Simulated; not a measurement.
# EuHg, PBE: a self-consistent calculation at fixed positions

Program: an electronic-structure code (development build), plane waves with its own PAW datasets. The cell is a known structure type with other elements put in, then strained and with its atoms displaced. It was generated, and needn't be a real material.

## Input

Lengths are in Å, energies in eV and positions fractional. Keys for the starting density, mixing and convergence are left out.

```yaml
crystal:
  lattice:
    - [3.866811, 0.023137, 0.019973]
    - [0.023137, 3.730034, -0.014373]
    - [0.019973, -0.014373, 3.680691]
  atoms:
    - { symbol: Eu, position: [0.012568, 0.053661, 0.019583] }
    - { symbol: Hg, position: [0.472011, 0.507299, 0.473292] }
kpoints:
  mp_grid: { grid: [5, 5, 5], shift: [0.0, 0.5, 0.5] }
magnetization:
  spin_polarized: false
scf:
  occupations: { method: fermi_dirac }
  lower_state_search: "off"
hamiltonian:
  pseudopotentials: { kind: paw }
  xc: pbe
basis:
  ecutwfc: 420
```

## Result

- Free energy: -22574.2785 eV per cell, -11287.1392 eV per atom (its zero depends on the PAW datasets)
- Energy extrapolated to zero smearing: -22573.8629 eV per cell
- Valence electrons: 37
- k-points at the start of the run: 63
- Spin: not polarised

Electrons near each atom are the smooth valence density's integral over a sphere (radii in Å: Eu 1.40, Hg 1.40). The spheres may overlap, only waves up to 11 Å⁻¹ are summed, and the values aren't ionic charges.

| Atom | Electrons |
|---|---|
| Eu 1 | 14.77 |
| Hg 2 | 18.69 |

Long-wave Fourier components of the smooth valence density, as its integral over the cell times exp(-iG·r), in electrons:

| h k l | d, Å | Re | Im |
|---|---|---|---|
| 1 0 0 | 3.866 | -3.07 | -3.55 |
| 0 1 0 | 3.730 | -3.86 | -3.11 |
| 0 0 1 | 3.680 | -3.10 | -3.82 |
| 1 1 0 | 2.701 | 19.2 | -2.04 |
| 1 0 1 | 2.680 | 19.0 | 2.06 |
| 1 -1 0 | 2.668 | 19.2 | 4.65 |
| 1 0 -1 | 2.652 | 19.6 | 0.47 |
| 0 1 -1 | 2.630 | 19.0 | -4.14 |
| 0 1 1 | 2.610 | 18.4 | -2.40 |
| 1 1 1 | 2.179 | -2.47 | -6.08 |
| 1 1 -1 | 2.176 | -2.17 | -1.64 |
| 1 -1 1 | 2.174 | -1.29 | -2.39 |
| 1 -1 -1 | 2.147 | -2.32 | 2.03 |
| 2 0 0 | 1.933 | 12.4 | 1.64 |

This state isn't known to be the ground state.
